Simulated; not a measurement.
# Cs2Er2Zn2Te6, r2SCAN: a self-consistent calculation at fixed positions

Program: an electronic-structure code (development build), plane waves with its own PAW datasets. The cell matches entry 4312036 of the Crystallography Open Database, at 0.998 times its volume per atom.

## Input

Lengths are in Å, energies in eV and positions fractional. Keys for the starting density, mixing and convergence are left out.

```yaml
crystal:
  lattice:
    - [4.357617, 0.0, 0.0]
    - [2.178809, -8.347669, 0.0]
    - [0.0, 0.0, -11.526639]
  atoms:
    - { symbol: Cs, position: [0.74476, 0.51048, 0.75] }
    - { symbol: Cs, position: [0.25524, 0.48952, 0.25] }
    - { symbol: Er, position: [0.0, 0.0, 0.0] }
    - { symbol: Er, position: [0.0, 0.0, 0.5] }
    - { symbol: Zn, position: [0.46023, 0.07954, 0.75] }
    - { symbol: Zn, position: [0.53977, 0.92046, 0.25] }
    - { symbol: Te, position: [0.37794, 0.24412, 0.94475] }
    - { symbol: Te, position: [0.62206, 0.75588, 0.44475] }
    - { symbol: Te, position: [0.62206, 0.75588, 0.05525] }
    - { symbol: Te, position: [0.37794, 0.24412, 0.55525] }
    - { symbol: Te, position: [0.05881, 0.88238, 0.75] }
    - { symbol: Te, position: [0.94119, 0.11762, 0.25] }
kpoints:
  mp_grid: { grid: [4, 2, 2], shift: [0.0, 0.5, 0.0] }
magnetization:
  spin_polarized: false
scf:
  occupations: { method: fermi_dirac }
  lower_state_search: standard
hamiltonian:
  pseudopotentials: { kind: paw }
  xc: r2scan
basis:
  ecutwfc: 500
```

## Result

- Free energy: -84200.3251 eV per cell, -7016.6938 eV per atom (its zero depends on the PAW datasets)
- Energy extrapolated to zero smearing: -84199.9493 eV per cell
- Valence electrons: 182
- k-points at the start of the run: 8
- Spin: not polarised

Electrons near each atom are the smooth valence density's integral over a sphere (radii in Å: Cs 1.40, Er 1.40, Zn 1.40, Te 1.40). The spheres may overlap, only waves up to 11 Å⁻¹ are summed, and the values aren't ionic charges.

| Atom | Electrons |
|---|---|
| Cs 1 | 6.69 |
| Cs 2 | 6.69 |
| Er 3 | 19.93 |
| Er 4 | 19.93 |
| Zn 5 | 11.22 |
| Zn 6 | 11.22 |
| Te 7 | 14.22 |
| Te 8 | 14.22 |
| Te 9 | 14.22 |
| Te 10 | 14.22 |
| Te 11 | 14.24 |
| Te 12 | 14.24 |

Long-wave Fourier components of the smooth valence density, as its integral over the cell times exp(-iG·r), in electrons:

| h k l | d, Å | Re | Im |
|---|---|---|---|
| 0 1 0 | 8.348 | 69.7 | 0.00 |
| 0 1 1 | 6.761 | 9.86 | 0.00 |
| 0 1 -1 | 6.761 | -9.86 | 0.00 |
| 0 0 2 | 5.763 | 18.9 | 0.00 |
| 0 1 2 | 4.743 | 11.9 | 0.00 |
| 0 1 -2 | 4.743 | 11.9 | 0.00 |
| 1 0 0 | 4.216 | 3.02 | 0.00 |
| 1 1 0 | 4.216 | 3.02 | 0.00 |
| 0 2 0 | 4.174 | 9.10 | 0.00 |
| 1 0 1 | 3.960 | 14.9 | 0.00 |
| 1 0 -1 | 3.960 | -14.9 | 0.00 |
| 1 1 1 | 3.960 | -14.9 | 0.00 |
| 1 1 -1 | 3.960 | 14.9 | 0.00 |
| 0 2 1 | 3.925 | -4.59 | 0.00 |

This state isn't known to be the ground state.
